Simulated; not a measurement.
# Pt4Bi4Fe4Sr4H8, r2SCAN: a self-consistent calculation at fixed positions

Program: an electronic-structure code (development build), plane waves with its own PAW datasets. The cell is a stack of two films. It was generated, and needn't be a real material.

## Input

Lengths are in Å, energies in eV and positions fractional. Keys for the starting density, mixing and convergence are left out.

```yaml
crystal:
  lattice:
    - [6.128486, 0.017413, 0.108365]
    - [-0.01873, -6.922786, 0.143461]
    - [0.177553, -0.218526, 10.650112]
  atoms:
    - { symbol: Pt, position: [0.705386, 0.636186, 0.145233] }
    - { symbol: Pt, position: [0.195993, 0.156699, 0.144723] }
    - { symbol: Pt, position: [0.21508, 0.629588, 0.449008] }
    - { symbol: Pt, position: [0.683443, 0.140811, 0.452702] }
    - { symbol: Bi, position: [0.099062, 0.051093, 0.365246] }
    - { symbol: Bi, position: [0.800187, 0.553652, 0.506755] }
    - { symbol: Bi, position: [0.577915, 0.264756, 0.221005] }
    - { symbol: Bi, position: [0.347646, 0.766824, 0.066617] }
    - { symbol: Fe, position: [0.342198, 0.251577, 0.501478] }
    - { symbol: Fe, position: [0.554519, 0.752512, 0.366751] }
    - { symbol: Fe, position: [0.793102, 0.018722, 0.07657] }
    - { symbol: Fe, position: [0.079537, 0.550387, 0.220411] }
    - { symbol: Sr, position: [0.579598, 0.283231, 0.709521] }
    - { symbol: Sr, position: [0.083891, 0.318989, 0.906818] }
    - { symbol: Sr, position: [0.60085, 0.838238, 0.888452] }
    - { symbol: Sr, position: [0.051107, 0.801184, 0.700322] }
    - { symbol: H, position: [0.575472, 0.752849, 0.703656] }
    - { symbol: H, position: [0.125236, 0.893205, 0.899145] }
    - { symbol: H, position: [0.6001, 0.23494, 0.884538] }
    - { symbol: H, position: [0.106978, 0.392475, 0.718541] }
    - { symbol: H, position: [0.344786, 0.068037, 0.703317] }
    - { symbol: H, position: [0.355984, 0.582757, 0.883119] }
    - { symbol: H, position: [0.838709, 0.553413, 0.913065] }
    - { symbol: H, position: [0.85037, 0.060556, 0.705839] }
kpoints:
  mp_grid: { grid: [3, 3, 2], shift: [0.5, 0.5, 0.0] }
magnetization:
  spin_polarized: false
scf:
  occupations: { method: fermi_dirac }
  lower_state_search: "off"
hamiltonian:
  pseudopotentials: { kind: paw }
  xc: r2scan
basis:
  ecutwfc: 500
```

## Result

- Free energy: -132065.4237 eV per cell, -5502.7260 eV per atom (its zero depends on the PAW datasets)
- Energy extrapolated to zero smearing: -132065.0071 eV per cell
- Valence electrons: 244
- k-points at the start of the run: 10
- Spin: not polarised

Electrons near each atom are the smooth valence density's integral over a sphere (radii in Å: Pt 1.40, Bi 1.40, Fe 1.40, Sr 1.40, H 0.66). The spheres may overlap, only waves up to 11 Å⁻¹ are summed, and the values aren't ionic charges.

| Atom | Electrons |
|---|---|
| Pt 1 | 17.06 |
| Pt 2 | 17.14 |
| Pt 3 | 17.02 |
| Pt 4 | 17.07 |
| Bi 5 | 12.95 |
| Bi 6 | 12.94 |
| Bi 7 | 12.92 |
| Bi 8 | 13.06 |
| Fe 9 | 15.58 |
| Fe 10 | 15.44 |
| Fe 11 | 15.27 |
| Fe 12 | 15.24 |
| Sr 13 | 8.28 |
| Sr 14 | 8.12 |
| Sr 15 | 8.42 |
| Sr 16 | 8.06 |
| H 17 | 0.61 |
| H 18 | 0.61 |
| H 19 | 0.66 |
| H 20 | 0.64 |
| H 21 | 0.64 |
| H 22 | 0.63 |
| H 23 | 0.63 |
| H 24 | 0.66 |

Long-wave Fourier components of the smooth valence density, as its integral over the cell times exp(-iG·r), in electrons:

| h k l | d, Å | Re | Im |
|---|---|---|---|
| 0 0 1 | 10.639 | -17.3 | -66.1 |
| 0 1 0 | 6.918 | 0.33 | 0.39 |
| 1 0 0 | 6.126 | -10.6 | 1.21 |
| 0 1 1 | 5.913 | 17.4 | 12.8 |
| 0 1 -1 | 5.693 | 10.0 | 8.94 |
| 1 0 1 | 5.390 | 4.78 | 7.77 |
| 0 0 2 | 5.319 | 21.5 | -9.29 |
| 1 0 -1 | 5.231 | 10.7 | 4.38 |
| 1 -1 0 | 4.601 | 1.13 | 4.51 |
| 1 1 0 | 4.571 | -11.4 | 6.58 |
| 0 1 2 | 4.304 | 0.94 | 4.30 |
| 1 1 1 | 4.283 | -16.0 | -16.0 |
| 1 -1 -1 | 4.226 | 2.05 | 27.6 |
| 1 -1 1 | 4.221 | 18.1 | 17.4 |

This state isn't known to be the ground state.
